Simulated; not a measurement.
# SnS2, r2SCAN: a self-consistent calculation at fixed positions

Program: an electronic-structure code (development build), plane waves with its own PAW datasets. The cell is disordered. It was generated, and needn't be a real material.

## Input

Lengths are in Å, energies in eV and positions fractional. Keys for the starting density, mixing and convergence are left out.

```yaml
crystal:
  lattice:
    - [4.077475, -0.462303, -0.122472]
    - [-0.253856, 3.843921, -0.955187]
    - [-0.623728, 0.942923, 4.216506]
  atoms:
    - { symbol: Sn, position: [0.7152, 0.979249, 0.88833] }
    - { symbol: S, position: [0.714185, 0.458615, 0.398086] }
    - { symbol: S, position: [0.264977, 0.871163, 0.322096] }
kpoints:
  mp_grid: { grid: [5, 5, 4], shift: [0.5, 0.0, 0.5] }
magnetization:
  spin_polarized: false
scf:
  occupations: { method: fermi_dirac, width: 0.1024 }
  lower_state_search: "off"
hamiltonian:
  pseudopotentials: { kind: paw }
  xc: r2scan
basis:
  ecutwfc: 500
```

## Result

- Free energy: -7849.2076 eV per cell, -2616.4025 eV per atom (its zero depends on the PAW datasets)
- Energy extrapolated to zero smearing: -7849.1781 eV per cell
- Valence electrons: 26
- k-points at the start of the run: 50
- Spin: not polarised

Electrons near each atom are the smooth valence density's integral over a sphere (radii in Å: Sn 1.40, S 1.32). The spheres may overlap, only waves up to 11 Å⁻¹ are summed, and the values aren't ionic charges.

| Atom | Electrons |
|---|---|
| Sn 1 | 12.02 |
| S 2 | 5.15 |
| S 3 | 5.18 |

Long-wave Fourier components of the smooth valence density, as the integral over the cell of the density times exp(-iG·r), in electrons:

| h k l | d, Å | Re | Im |
|---|---|---|---|
| 0 0 1 | 4.277 | 2.88 | 0.64 |
| 1 0 0 | 3.967 | -3.28 | 9.51 |
| 0 1 0 | 3.910 | 8.69 | 2.96 |
| 1 0 -1 | 3.251 | 5.57 | 6.00 |
| 1 -1 0 | 3.059 | -2.93 | 3.92 |
| 0 1 -1 | 2.957 | 6.71 | -4.43 |
| 0 1 1 | 2.819 | 7.35 | 5.37 |
| 1 0 1 | 2.655 | -6.00 | 4.10 |
| 1 -1 -1 | 2.638 | 7.15 | 6.60 |
| 1 1 0 | 2.573 | -0.24 | 3.42 |
| 1 1 -1 | 2.381 | 3.14 | 9.12 |
| 1 -1 1 | 2.361 | -5.72 | 7.08 |
| 0 0 2 | 2.138 | 0.63 | 7.25 |
| 1 0 -2 | 2.063 | 5.19 | 3.02 |

This state isn't known to be the ground state.
